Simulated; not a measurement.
# Cd2, RPBE with spin-orbit coupling: a self-consistent calculation at fixed positions

Program: an electronic-structure code (development build), plane waves with its own PAW datasets. The cell is a known structure type with other elements put in, at an estimated volume. It was generated, and needn't be a real material.

## Input

Lengths are in Å, energies in eV and positions fractional. Keys for the starting density, mixing and convergence are left out.

```yaml
crystal:
  lattice:
    - [1.85386146, 3.19845607, 0.01089426]
    - [-1.87167668, 3.20874151, 0.00980693]
    - [0.0017658, 0.01940594, 6.03052124]
  atoms:
    - { symbol: Cd, position: [0.385268, 0.126578, 0.180523] }
    - { symbol: Cd, position: [0.625153, 0.723408, 0.839916] }
kpoints:
  mp_grid: { grid: [6, 6, 3], shift: [0.0, 0.5, 0.5] }
magnetization:
  noncollinear: true
  spin_orbit: true
scf:
  occupations: { method: fermi_dirac }
hamiltonian:
  pseudopotentials: { kind: paw_fr }
  xc: rpbe
basis:
  ecutwfc: 420
```

## Result

- Free energy: -16529.6645 eV per cell, -8264.8323 eV per atom (its zero depends on the PAW datasets)
- Energy extrapolated to zero smearing: -16529.6556 eV per cell
- Valence electrons: 40
- k-points at the start of the run: 54
- Spin: spinor wavefunctions, with every site's spin moment under 0.01 μB

Electrons near each atom are the smooth valence density's integral over a sphere (radii in Å: Cd 1.40). The spheres may overlap, only waves up to 11 Å⁻¹ are summed, and the values aren't ionic charges.

| Atom | Electrons |
|---|---|
| Cd 1 | 18.70 |
| Cd 2 | 18.70 |

Long-wave Fourier components of the smooth valence density, as its integral over the cell times exp(-iG·r), in electrons:

| h k l | d, Å | Re | Im |
|---|---|---|---|
| 0 0 1 | 6.030 | 17.1 | -1.10 |
| 0 1 0 | 3.228 | 7.52 | 3.83 |
| 1 0 0 | 3.213 | -20.5 | 0.67 |
| 1 1 0 | 3.204 | -22.1 | -10.4 |
| 0 0 2 | 3.015 | -14.3 | 1.85 |
| 0 1 1 | 2.849 | -16.4 | -7.08 |
| 0 1 -1 | 2.843 | 21.8 | 13.0 |
| 1 0 1 | 2.840 | -24.5 | 2.38 |
| 1 1 1 | 2.837 | 0.22 | 0.09 |
| 1 0 -1 | 2.831 | 6.37 | 0.20 |
| 1 1 -1 | 2.822 | -19.2 | -10.6 |
| 0 1 2 | 2.207 | -18.8 | -6.73 |
| 1 0 2 | 2.203 | -3.79 | 0.62 |
| 1 1 2 | 2.203 | 17.4 | 5.57 |

This state isn't known to be the ground state.
